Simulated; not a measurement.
# Bi4Au8, a composed functional: a self-consistent calculation at fixed positions

Program: an electronic-structure code (development build), plane waves with its own PAW datasets. The cell is a slab in vacuum. It was generated, and needn't be a real material.

## Input

Lengths are in Å, energies in eV and positions fractional. Keys for the starting density, mixing and convergence are left out.

```yaml
crystal:
  lattice:
    - [5.649333, 0.0, 0.0]
    - [2.497585, -4.810953, 0.0]
    - [0.0, 0.0, 24.7570942]
  atoms:
    - { symbol: Bi, position: [0.200364, 0.15917, 0.41661469] }
    - { symbol: Bi, position: [0.564573, 0.454011, 0.61013001] }
    - { symbol: Bi, position: [0.540672, 0.499734, 0.46662147] }
    - { symbol: Bi, position: [0.907319, 0.773532, 0.65666407] }
    - { symbol: Au, position: [0.69661, 0.675198, 0.3435425] }
    - { symbol: Au, position: [0.048942, 0.973957, 0.53716676] }
    - { symbol: Au, position: [0.20198, 0.668302, 0.34333593] }
    - { symbol: Au, position: [0.560613, 0.962213, 0.5390676] }
    - { symbol: Au, position: [0.689499, 0.17356, 0.34369955] }
    - { symbol: Au, position: [0.057512, 0.46515, 0.53684772] }
    - { symbol: Au, position: [0.87728, 0.830469, 0.44211363] }
    - { symbol: Au, position: [0.232075, 0.119834, 0.63366374] }
kpoints:
  mp_grid: { grid: [4, 4, 1], shift: [0.5, 0.5, 0.0] }
magnetization:
  spin_polarized: false
scf:
  occupations: { method: fermi_dirac }
  lower_state_search: "off"
hamiltonian:
  pseudopotentials: { kind: paw }
  xc: { exchange: { slater: 0.74, b88: 0.26 }, correlation: vwn5 }
efield:
  axis: 3
  dipole_correction: true
basis:
  ecutwfc: 420
```

## Result

- Free energy: -152613.0741 eV per cell, -12717.7562 eV per atom (its zero depends on the PAW datasets)
- Energy extrapolated to zero smearing: -152612.9955 eV per cell
- Valence electrons: 212
- k-points at the start of the run: 8
- Spin: not polarised

Electrons near each atom are the smooth valence density's integral over a sphere (radii in Å: Bi 1.40, Au 1.40). The spheres may overlap, only waves up to 11 Å⁻¹ are summed, and the values aren't ionic charges.

| Atom | Electrons |
|---|---|
| Bi 1 | 12.66 |
| Bi 2 | 12.68 |
| Bi 3 | 12.68 |
| Bi 4 | 12.69 |
| Au 5 | 17.80 |
| Au 6 | 17.90 |
| Au 7 | 17.74 |
| Au 8 | 17.84 |
| Au 9 | 17.79 |
| Au 10 | 17.86 |
| Au 11 | 17.81 |
| Au 12 | 17.74 |

Long-wave Fourier components of the smooth valence density, as its integral over the cell times exp(-iG·r), in electrons:

| h k l | d, Å | Re | Im |
|---|---|---|---|
| 0 0 1 | 24.757 | -163 | -15.2 |
| 0 0 2 | 12.379 | 56.9 | 10.6 |
| 0 0 3 | 8.252 | 27.0 | 12.1 |
| 0 0 4 | 6.189 | -38.8 | -31.9 |
| 1 0 0 | 5.014 | 13.3 | 8.10 |
| 0 0 5 | 4.951 | -3.01 | 30.5 |
| 1 0 1 | 4.914 | 3.21 | 3.85 |
| 1 0 -1 | 4.914 | -27.9 | -11.5 |
| 0 1 0 | 4.811 | 12.4 | 17.8 |
| 1 1 0 | 4.726 | -8.52 | 13.9 |
| 0 1 1 | 4.723 | -0.70 | -1.74 |
| 0 1 -1 | 4.723 | -23.5 | -20.8 |
| 1 0 2 | 4.647 | -9.07 | -10.3 |
| 1 0 -2 | 4.647 | 29.5 | 2.50 |

This state isn't known to be the ground state.
